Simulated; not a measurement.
# Be4Li4P4, r2SCAN: a self-consistent calculation at fixed positions

Program: an electronic-structure code (development build), plane waves with its own PAW datasets. The cell is strained, with displaced atoms. It was generated, and needn't be a real material.

## Input

Lengths are in Å, energies in eV and positions fractional. Keys for the starting density, mixing and convergence are left out.

```yaml
crystal:
  lattice:
    - [7.113152, -0.073386, -0.035882]
    - [-0.036693, 3.611023, 0.013657]
    - [-0.02992, 0.022776, 6.109836]
  atoms:
    - { symbol: Be, position: [0.009867, 0.989138, 0.95899] }
    - { symbol: Be, position: [0.494353, 0.044217, 0.042323] }
    - { symbol: Be, position: [0.21032, 0.487712, 0.054872] }
    - { symbol: Be, position: [0.752116, 0.539822, 0.95857] }
    - { symbol: Li, position: [0.266591, 0.985718, 0.659164] }
    - { symbol: Li, position: [0.774537, 0.047175, 0.697627] }
    - { symbol: Li, position: [0.973571, 0.495154, 0.314085] }
    - { symbol: Li, position: [0.500379, 0.573686, 0.348111] }
    - { symbol: P, position: [0.219274, 0.981993, 0.252287] }
    - { symbol: P, position: [0.758832, 0.985162, 0.199792] }
    - { symbol: P, position: [0.994545, 0.489834, 0.773598] }
    - { symbol: P, position: [0.513036, 0.557401, 0.777237] }
kpoints:
  mp_grid: { grid: [3, 5, 3], shift: [0.0, 0.0, 0.0] }
magnetization:
  spin_polarized: false
scf:
  occupations: { method: fermi_dirac }
  lower_state_search: "off"
hamiltonian:
  pseudopotentials: { kind: paw }
  xc: r2scan
basis:
  ecutwfc: 500
```

## Result

- Free energy: -4236.5428 eV per cell, -353.0452 eV per atom (its zero depends on the PAW datasets)
- Energy extrapolated to zero smearing: -4236.5423 eV per cell
- Valence electrons: 40
- k-points at the start of the run: 23
- Spin: not polarised

Electrons near each atom are the smooth valence density's integral over a sphere (radii in Å: Be 1.31, Li 1.40, P 1.39). The spheres may overlap, only waves up to 11 Å⁻¹ are summed, and the values aren't ionic charges.

| Atom | Electrons |
|---|---|
| Be 1 | 2.34 |
| Be 2 | 1.99 |
| Be 3 | 2.12 |
| Be 4 | 2.50 |
| Li 5 | 2.79 |
| Li 6 | 3.04 |
| Li 7 | 2.99 |
| Li 8 | 2.75 |
| P 9 | 4.77 |
| P 10 | 4.79 |
| P 11 | 4.92 |
| P 12 | 4.69 |

Long-wave Fourier components of the smooth valence density, as the integral over the cell of the density times exp(-iG·r), in electrons:

| h k l | d, Å | Re | Im |
|---|---|---|---|
| 1 0 0 | 7.112 | 1.54 | 0.97 |
| 0 0 1 | 6.109 | 3.47 | 0.12 |
| 1 0 -1 | 4.657 | 1.71 | 1.99 |
| 1 0 1 | 4.612 | -0.29 | 1.08 |
| 0 1 0 | 3.610 | 0.24 | 1.75 |
| 2 0 0 | 3.556 | 0.27 | 0.37 |
| 1 -1 0 | 3.246 | -0.39 | 1.01 |
| 1 1 0 | 3.193 | 0.60 | -2.38 |
| 0 1 1 | 3.118 | 0.85 | -1.56 |
| 0 1 -1 | 3.098 | -0.68 | 1.07 |
| 2 0 -1 | 3.087 | 0.64 | -2.11 |
| 2 0 1 | 3.060 | -0.88 | 0.21 |
| 0 0 2 | 3.055 | -9.44 | 0.35 |
| 1 -1 -1 | 2.880 | 0.24 | 0.74 |

This state isn't known to be the ground state.
